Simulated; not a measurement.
# Ba2FeOsO6, PBE: a self-consistent calculation at fixed positions

Program: an electronic-structure code (development build), plane waves with its own PAW datasets. The cell is a known structure type with other elements put in, at an estimated volume. It was generated, and needn't be a real material.

## Input

Lengths are in Å, energies in eV and positions fractional. Keys for the starting density, mixing and convergence are left out.

```yaml
crystal:
  lattice:
    - [0.0, 3.95794433, 3.95794433]
    - [3.95794433, 0.0, 3.95794433]
    - [3.95794433, 3.95794433, 0.0]
  atoms:
    - { symbol: Ba, position: [0.25, 0.25, 0.25] }
    - { symbol: Ba, position: [0.75, 0.75, 0.75] }
    - { symbol: Fe, position: [0.0, 0.0, 0.0], spin: 4.0 }
    - { symbol: Os, position: [0.5, 0.5, 0.5], spin: -2.0 }
    - { symbol: O, position: [0.73535, 0.26465, 0.26465] }
    - { symbol: O, position: [0.26465, 0.73535, 0.26465] }
    - { symbol: O, position: [0.26465, 0.73535, 0.73535] }
    - { symbol: O, position: [0.73535, 0.26465, 0.73535] }
    - { symbol: O, position: [0.26465, 0.26465, 0.73535] }
    - { symbol: O, position: [0.73535, 0.73535, 0.26465] }
kpoints:
  mp_grid: { grid: [4, 4, 4], shift: [0.0, 0.0, 0.0] }
magnetization:
  spin_polarized: true
scf:
  occupations: { method: fermi_dirac, width: 0.0865 }
hamiltonian:
  pseudopotentials: { kind: paw }
  xc: pbe
basis:
  ecutwfc: 420
```

## Result

- Free energy: -31171.9776 eV per cell, -3117.1978 eV per atom (its zero depends on the PAW datasets)
- Energy extrapolated to zero smearing: -31171.9203 eV per cell
- Valence electrons: 88
- k-points at the start of the run: 8
- Spin: collinear
- Total spin moment of the cell: about 2.2 μB

Electrons near each atom are the smooth valence density's integral over a sphere (radii in Å: Ba 1.40, Fe 1.40, Os 1.40, O 0.95). The spheres may overlap, only waves up to 11 Å⁻¹ are summed, and the values aren't ionic charges. The spin moments are the program's own, from other spheres that don't overlap.

| Atom | Electrons | Spin moment, μB |
|---|---|---|
| Ba 1 | 7.47 | -0.02 |
| Ba 2 | 7.47 | -0.02 |
| Fe 3 | 15.53 | 3.45 |
| Os 4 | 16.53 | -0.73 |
| O 5 | 5.79 | -0.02 |
| O 6 | 5.79 | -0.02 |
| O 7 | 5.79 | -0.02 |
| O 8 | 5.79 | -0.02 |
| O 9 | 5.79 | -0.02 |
| O 10 | 5.79 | -0.02 |

Long-wave Fourier components of the smooth valence density, as its integral over the cell times exp(-iG·r), in electrons:

| h k l | d, Å | Re | Im |
|---|---|---|---|
| 0 0 1 | 4.570 | -1.52 | 0.00 |
| 0 1 0 | 4.570 | -1.52 | 0.00 |
| 1 0 0 | 4.570 | -1.52 | 0.00 |
| 1 1 1 | 4.570 | -1.52 | 0.00 |
| 0 1 1 | 3.958 | 23.8 | 0.00 |
| 1 0 1 | 3.958 | 23.8 | 0.00 |
| 1 1 0 | 3.958 | 23.8 | 0.00 |
| 0 1 -1 | 2.799 | 16.7 | 0.00 |
| 1 0 -1 | 2.799 | 16.7 | 0.00 |
| 1 1 2 | 2.799 | 16.7 | 0.00 |
| 1 -1 0 | 2.799 | 16.7 | 0.00 |
| 1 2 1 | 2.799 | 16.7 | 0.00 |
| 2 1 1 | 2.799 | 16.7 | 0.00 |
| 0 1 2 | 2.387 | 3.65 | 0.00 |

This state isn't known to be the ground state.
